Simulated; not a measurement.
# SmBa2SbO6, a composed functional +U: a self-consistent calculation at fixed positions

Program: an electronic-structure code (development build), plane waves with its own PAW datasets. The cell is a slab in vacuum. It was generated, and needn't be a real material.

## Input

Lengths are in Å, energies in eV and positions fractional. Keys for the starting density, mixing and convergence are left out.

```yaml
crystal:
  lattice:
    - [6.100238, 0.0, 0.0]
    - [-0.200567, -8.029744, 0.0]
    - [0.0, 0.0, 18.66659104]
  atoms:
    - { symbol: Sm, position: [0.112163, 0.622005, 0.45535899], spin: 5.0 }
    - { symbol: Ba, position: [0.609474, 0.367896, 0.4617905], spin: 0.0 }
    - { symbol: Ba, position: [0.614537, 0.882349, 0.45818587], spin: 0.0 }
    - { symbol: Sb, position: [0.114089, 0.110479, 0.46001473], spin: 0.0 }
    - { symbol: O, position: [0.107646, 0.355107, 0.46239892], spin: 0.0 }
    - { symbol: O, position: [0.847955, 0.624256, 0.54288462], spin: 0.0 }
    - { symbol: O, position: [0.12009, 0.882819, 0.46020558], spin: 0.0 }
    - { symbol: O, position: [0.879235, 0.129818, 0.53243736], spin: 0.0 }
    - { symbol: O, position: [0.349892, 0.120522, 0.53675804], spin: 0.0 }
    - { symbol: O, position: [0.360795, 0.627657, 0.54464101], spin: 0.0 }
kpoints:
  mp_grid: { grid: [3, 3, 1], shift: [0.5, 0.0, 0.0] }
magnetization:
  spin_polarized: true
scf:
  occupations: { method: fermi_dirac }
hamiltonian:
  pseudopotentials: { kind: paw }
  xc: { exchange: rpbe, correlation: lda }
  hubbard:
    projectors: all-electron-ortho-atomic
    sites: [{ species: Sm, l: f, u_eff: 6.85 }]
efield:
  axis: 3
  dipole_correction: true
  amplitude: 0.059
basis:
  ecutwfc: 420
```

## Result

- Free energy: -30384.1497 eV per cell, -3038.4150 eV per atom (its zero depends on the PAW datasets)
- Energy extrapolated to zero smearing: -30384.0372 eV per cell
- Valence electrons: 87
- k-points at the start of the run: 5
- Spin: collinear
- Total spin moment of the cell: about 3.5 μB

Electrons near each atom are the smooth valence density's integral over a sphere (radii in Å: Sm 1.40, Ba 1.40, Sb 1.40, O 0.95). The spheres may overlap, only waves up to 11 Å⁻¹ are summed, and the values aren't ionic charges. The spin moments are the program's own, from other spheres that don't overlap.

| Atom | Electrons | Spin moment, μB |
|---|---|---|
| Sm 1 | 13.95 | 4.79 |
| Ba 2 | 7.34 | 0.01 |
| Ba 3 | 7.34 | 0.01 |
| Sb 4 | 13.89 | -0.01 |
| O 5 | 5.73 | -0.12 |
| O 6 | 5.41 | -0.52 |
| O 7 | 5.85 | -0.09 |
| O 8 | 5.56 | -0.08 |
| O 9 | 5.52 | -0.10 |
| O 10 | 5.40 | -0.55 |

Eigenvalues of the Hubbard occupation matrices (spin up; spin down):

- Sm 1 4f: 0.02 0.05 0.99 1.00 1.00 1.00 1.00; 0.00 0.00 0.00 0.01 0.01 0.01 0.03

Long-wave Fourier components of the smooth valence density, as its integral over the cell times exp(-iG·r), in electrons:

| h k l | d, Å | Re | Im |
|---|---|---|---|
| 0 0 1 | 18.667 | -82.7 | -9.38 |
| 0 0 2 | 9.333 | 71.0 | 16.7 |
| 0 1 0 | 8.030 | 1.55 | -0.09 |
| 0 1 1 | 7.376 | -1.74 | -0.46 |
| 0 1 -1 | 7.376 | -1.47 | 1.08 |
| 0 0 3 | 6.222 | -54.3 | -20.9 |
| 1 0 0 | 6.098 | 17.9 | -15.6 |
| 0 1 2 | 6.087 | 2.03 | 0.45 |
| 0 1 -2 | 6.087 | 1.55 | -2.29 |
| 1 0 1 | 5.797 | -21.0 | 10.3 |
| 1 0 -1 | 5.797 | -13.4 | 19.6 |
| 1 0 2 | 5.105 | 22.3 | -4.15 |
| 1 0 -2 | 5.105 | 7.96 | -21.7 |
| 0 1 3 | 4.918 | -2.40 | 0.07 |

This state isn't known to be the ground state. An open f shell has many self-consistent states, and a run often ends in a higher one.
